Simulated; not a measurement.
# O6La2V2, PBE +U: a self-consistent calculation at fixed positions

Program: an electronic-structure code (development build), plane waves with its own PAW datasets. The cell matches entry 4124856 of the Crystallography Open Database, at 1.038 times its volume per atom.

## Input

Lengths are in Å, energies in eV and positions fractional. Keys for the starting density, mixing and convergence are left out.

```yaml
crystal:
  lattice:
    - [3.95829624, 3.95829624, 0.0]
    - [3.95829624, -3.95829624, 0.0]
    - [0.0, 0.0, 3.95829624]
  atoms:
    - { symbol: O, position: [0.0, 0.5, 0.0] }
    - { symbol: O, position: [0.5, 0.0, 0.0] }
    - { symbol: O, position: [0.25, 0.75, 0.5] }
    - { symbol: O, position: [0.75, 0.25, 0.5] }
    - { symbol: O, position: [0.25, 0.25, 0.5] }
    - { symbol: O, position: [0.75, 0.75, 0.5] }
    - { symbol: La, position: [0.0, 0.0, 0.0] }
    - { symbol: La, position: [0.5, 0.5, 0.0] }
    - { symbol: V, position: [0.0, 0.5, 0.5], spin: 2.0 }
    - { symbol: V, position: [0.5, 0.0, 0.5], spin: -2.0 }
kpoints:
  mp_grid: { grid: [3, 3, 5], shift: [0.5, 0.5, 0.0] }
magnetization:
  spin_polarized: true
scf:
  occupations: { method: cold, width: 0.0497 }
hamiltonian:
  pseudopotentials: { kind: paw }
  xc: pbe
  hubbard:
    projectors: all-electron-ortho-atomic
    sites: [{ species: V, l: d, u_eff: 5.8 }]
basis:
  ecutwfc: 420
```

## Result

- Free energy: -21735.9190 eV per cell, -2173.5919 eV per atom (its zero depends on the PAW datasets)
- Energy extrapolated to zero smearing: -21735.9190 eV per cell
- Valence electrons: 84
- k-points at the start of the run: 23 (the crystal's symmetry wasn't imposed)
- Spin: collinear
- Total spin moment of the cell: about 0.0 μB

Electrons near each atom are the smooth valence density's integral over a sphere (radii in Å: O 0.95, La 1.40, V 1.40). The spheres may overlap, only waves up to 11 Å⁻¹ are summed, and the values aren't ionic charges. The spin moments are the program's own, from other spheres that don't overlap.

| Atom | Electrons | Spin moment, μB |
|---|---|---|
| O 1 | 5.74 | 0.00 |
| O 2 | 5.74 | 0.00 |
| O 3 | 5.74 | 0.00 |
| O 4 | 5.74 | 0.00 |
| O 5 | 5.74 | 0.00 |
| O 6 | 5.74 | 0.00 |
| La 7 | 8.07 | 0.00 |
| La 8 | 8.07 | 0.00 |
| V 9 | 13.03 | 1.51 |
| V 10 | 13.03 | -1.51 |

Long-wave Fourier components of the smooth valence density, as the integral over the cell of the density times exp(-iG·r), in electrons:

| h k l | d, Å | Re | Im |
|---|---|---|---|
| 1 -1 0 | 3.958 | -18.1 | 0.00 |
| 0 0 1 | 3.958 | -18.1 | 0.00 |
| 1 1 0 | 3.958 | -18.1 | 0.00 |
| 0 1 1 | 3.232 | 0.07 | 0.00 |
| 0 1 -1 | 3.232 | -0.07 | 0.00 |
| 0 2 0 | 2.799 | 14.1 | 0.00 |
| 1 -1 1 | 2.799 | 14.0 | 0.00 |
| 1 -1 -1 | 2.799 | 14.0 | 0.00 |
| 1 1 1 | 2.799 | 14.0 | 0.00 |
| 1 1 -1 | 2.799 | 14.0 | 0.00 |
| 2 0 0 | 2.799 | 13.9 | 0.00 |
| 0 2 1 | 2.285 | 12.8 | 0.00 |
| 0 2 -1 | 2.285 | 12.8 | 0.00 |
| 2 0 1 | 2.285 | 12.9 | 0.00 |

This state isn't known to be the ground state.
